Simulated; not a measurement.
# PrCu5, PBE: a self-consistent calculation at fixed positions

Program: an electronic-structure code (development build), plane waves with its own PAW datasets. The cell is a known structure type with other elements put in, at an estimated volume. It was generated, and needn't be a real material.

## Input

Lengths are in Å, energies in eV and positions fractional. Keys for the starting density, mixing and convergence are left out.

```yaml
crystal:
  lattice:
    - [5.08371258, 0.0, 0.0]
    - [-2.54185679, 4.40262753, 0.0]
    - [0.0, 0.0, 4.19113672]
  atoms:
    - { symbol: Pr, position: [0.0, 0.0, 0.0] }
    - { symbol: Cu, position: [0.5, 0.0, 0.5] }
    - { symbol: Cu, position: [0.5, 0.5, 0.5] }
    - { symbol: Cu, position: [0.0, 0.5, 0.5] }
    - { symbol: Cu, position: [0.3333, 0.6667, 0.0] }
    - { symbol: Cu, position: [0.6666, 0.3333, 0.0] }
kpoints:
  mp_grid: { grid: [4, 4, 4], shift: [0.0, 0.0, 0.5] }
magnetization:
  spin_polarized: true
scf:
  occupations: { method: fermi_dirac }
hamiltonian:
  pseudopotentials: { kind: paw }
  xc: pbe
basis:
  ecutwfc: 420
```

## Result

- Free energy: -40061.2354 eV per cell, -6676.8726 eV per atom (its zero depends on the PAW datasets)
- Energy extrapolated to zero smearing: -40061.0934 eV per cell
- Valence electrons: 108
- k-points at the start of the run: 32 (the crystal's symmetry wasn't imposed)
- Spin: collinear
- Total spin moment of the cell: about 2.4 μB

Electrons near each atom are the smooth valence density's integral over a sphere (radii in Å: Pr 1.40, Cu 1.40). The spheres may overlap, only waves up to 11 Å⁻¹ are summed, and the values aren't ionic charges. The spin moments are the program's own, from other spheres that don't overlap.

| Atom | Electrons | Spin moment, μB |
|---|---|---|
| Pr 1 | 10.45 | 2.08 |
| Cu 2 | 18.74 | 0.02 |
| Cu 3 | 18.74 | 0.02 |
| Cu 4 | 18.74 | 0.02 |
| Cu 5 | 18.71 | 0.00 |
| Cu 6 | 18.71 | 0.00 |

Long-wave Fourier components of the smooth valence density, as its integral over the cell times exp(-iG·r), in electrons:

| h k l | d, Å | Re | Im |
|---|---|---|---|
| 0 1 0 | 4.403 | -24.8 | 0.00 |
| 1 -1 0 | 4.403 | -24.8 | -0.01 |
| 1 0 0 | 4.403 | -24.8 | -0.01 |
| 0 0 1 | 4.191 | -8.23 | 0.00 |
| 0 1 1 | 3.036 | 5.73 | 0.00 |
| 0 1 -1 | 3.036 | 5.73 | 0.00 |
| 1 -1 1 | 3.036 | 5.72 | 0.00 |
| 1 -1 -1 | 3.036 | 5.72 | 0.00 |
| 1 0 1 | 3.036 | 5.72 | 0.00 |
| 1 0 -1 | 3.036 | 5.72 | 0.00 |
| 1 -2 0 | 2.542 | 17.6 | 0.01 |
| 1 1 0 | 2.542 | 17.6 | 0.01 |
| 2 -1 0 | 2.542 | 17.6 | 0.02 |
| 0 2 0 | 2.201 | 27.5 | 0.00 |

This state isn't known to be the ground state. An open f shell has many self-consistent states, and a run often ends in a higher one.
